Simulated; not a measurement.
# Ta4, a composed functional: a self-consistent calculation at fixed positions

Program: an electronic-structure code (development build), plane waves with its own PAW datasets. The cell is a slab in vacuum. It was generated, and needn't be a real material.

## Input

Lengths are in Å, energies in eV and positions fractional. Keys for the starting density, mixing and convergence are left out.

```yaml
crystal:
  lattice:
    - [2.911912, 0.0, 0.0]
    - [-0.902817, 2.662146, 0.0]
    - [0.0, 0.0, 19.820398]
  atoms:
    - { symbol: Ta, position: [0.233023, 0.760539, 0.056534] }
    - { symbol: Ta, position: [0.709471, 0.274725, 0.173913] }
    - { symbol: Ta, position: [0.153671, 0.74292, 0.29607] }
    - { symbol: Ta, position: [0.645329, 0.276559, 0.417232] }
kpoints:
  mp_grid: { grid: [6, 7, 1], shift: [0.5, 0.5, 0.0] }
magnetization:
  spin_polarized: false
scf:
  occupations: { method: fermi_dirac, width: 0.0121 }
  lower_state_search: "off"
hamiltonian:
  pseudopotentials: { kind: paw }
  xc:
    exchange: { pbe: { weight: 1.0, kappa: 0.753, mu: 0.1668 } }
    correlation: pbe
basis:
  ecutwfc: 420
```

## Result

- Free energy: -39419.3245 eV per cell, -9854.8311 eV per atom (its zero depends on the PAW datasets)
- Energy extrapolated to zero smearing: -39419.3227 eV per cell
- Valence electrons: 52
- k-points at the start of the run: 21
- Spin: not polarised

Electrons near each atom are the smooth valence density's integral over a sphere (radii in Å: Ta 1.40). The spheres may overlap, only waves up to 11 Å⁻¹ are summed, and the values aren't ionic charges.

| Atom | Electrons |
|---|---|
| Ta 1 | 11.20 |
| Ta 2 | 11.30 |
| Ta 3 | 11.26 |
| Ta 4 | 11.16 |

Long-wave Fourier components of the smooth valence density, as its integral over the cell times exp(-iG·r), in electrons:

| h k l | d, Å | Re | Im |
|---|---|---|---|
| 0 0 1 | 19.820 | 3.12 | -34.4 |
| 0 0 2 | 9.910 | -1.88 | -0.74 |
| 0 0 3 | 6.607 | 2.71 | -12.1 |
| 0 0 4 | 4.955 | -2.88 | -0.95 |
| 0 0 5 | 3.964 | 2.89 | -7.49 |
| 0 0 6 | 3.303 | -3.18 | -0.92 |
| 0 0 7 | 2.832 | 7.11 | -9.24 |
| 1 0 0 | 2.758 | -1.06 | -0.32 |
| 1 0 1 | 2.731 | 2.66 | -5.61 |
| 1 0 -1 | 2.731 | 1.31 | -4.98 |
| 0 1 0 | 2.662 | -1.66 | 0.13 |
| 1 0 2 | 2.657 | -3.63 | -1.69 |
| 1 0 -2 | 2.657 | -2.52 | -0.79 |
| 0 1 1 | 2.639 | 0.46 | 6.94 |

This state isn't known to be the ground state.
